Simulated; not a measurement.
# Ba2CuWO6, PBE: a self-consistent calculation at fixed positions

Program: an electronic-structure code (development build), plane waves with its own PAW datasets. The cell is strained, with displaced atoms. It was generated, and needn't be a real material.

## Input

Lengths are in Å, energies in eV and positions fractional. Keys for the starting density, mixing and convergence are left out.

```yaml
crystal:
  lattice:
    - [0.0157, 5.539699, -0.105739]
    - [5.571753, 0.0157, 0.063392]
    - [2.744531, 2.859759, -4.527446]
  atoms:
    - { symbol: Ba, position: [0.748253, 0.256837, 0.496642] }
    - { symbol: Ba, position: [0.256832, 0.749627, 0.466848] }
    - { symbol: Cu, position: [0.016106, 0.013565, 0.020285] }
    - { symbol: W, position: [0.507856, 0.523922, 0.00591] }
    - { symbol: O, position: [0.245943, 0.292705, 0.004382] }
    - { symbol: O, position: [0.264992, 0.770266, 0.993588] }
    - { symbol: O, position: [0.763295, 0.73483, 0.012734] }
    - { symbol: O, position: [0.729093, 0.254658, 0.994094] }
    - { symbol: O, position: [0.252436, 0.282381, 0.454454] }
    - { symbol: O, position: [0.718207, 0.691082, 0.600417] }
kpoints:
  mp_grid: { grid: [4, 4, 4], shift: [0.0, 0.5, 0.0] }
magnetization:
  spin_polarized: false
scf:
  occupations: { method: fermi_dirac }
  lower_state_search: "off"
hamiltonian:
  pseudopotentials: { kind: paw }
  xc: pbe
basis:
  ecutwfc: 420
```

## Result

- Free energy: -32320.3858 eV per cell, -3232.0386 eV per atom (its zero depends on the PAW datasets)
- Energy extrapolated to zero smearing: -32320.3407 eV per cell
- Valence electrons: 89
- k-points at the start of the run: 32
- Spin: not polarised

Electrons near each atom are the smooth valence density's integral over a sphere (radii in Å: Ba 1.40, Cu 1.40, W 1.40, O 0.95). The spheres may overlap, only waves up to 11 Å⁻¹ are summed, and the values aren't ionic charges.

| Atom | Electrons |
|---|---|
| Ba 1 | 7.39 |
| Ba 2 | 7.40 |
| Cu 3 | 18.71 |
| W 4 | 13.60 |
| O 5 | 5.71 |
| O 6 | 5.73 |
| O 7 | 5.72 |
| O 8 | 5.69 |
| O 9 | 5.68 |
| O 10 | 5.78 |

Long-wave Fourier components of the smooth valence density, as its integral over the cell times exp(-iG·r), in electrons:

| h k l | d, Å | Re | Im |
|---|---|---|---|
| 1 0 1 | 4.797 | 1.15 | -2.79 |
| 0 1 0 | 4.786 | 1.73 | -0.12 |
| 0 1 1 | 4.691 | 4.74 | -1.13 |
| 1 0 0 | 4.640 | 4.37 | -1.39 |
| 0 0 1 | 4.503 | 26.5 | -2.34 |
| 1 1 1 | 3.939 | 24.2 | -6.33 |
| 1 -1 0 | 3.915 | 24.6 | 0.30 |
| 1 -1 1 | 3.018 | 20.9 | -0.79 |
| 1 1 2 | 2.981 | 18.7 | -3.34 |
| 1 1 0 | 2.949 | 19.4 | -5.25 |
| 1 -1 -1 | 2.894 | 18.6 | 0.74 |
| 0 2 1 | 2.785 | 17.6 | -3.08 |
| 2 0 1 | 2.768 | 17.1 | -4.54 |
| 1 0 2 | 2.681 | 13.3 | -5.57 |

This state isn't known to be the ground state.
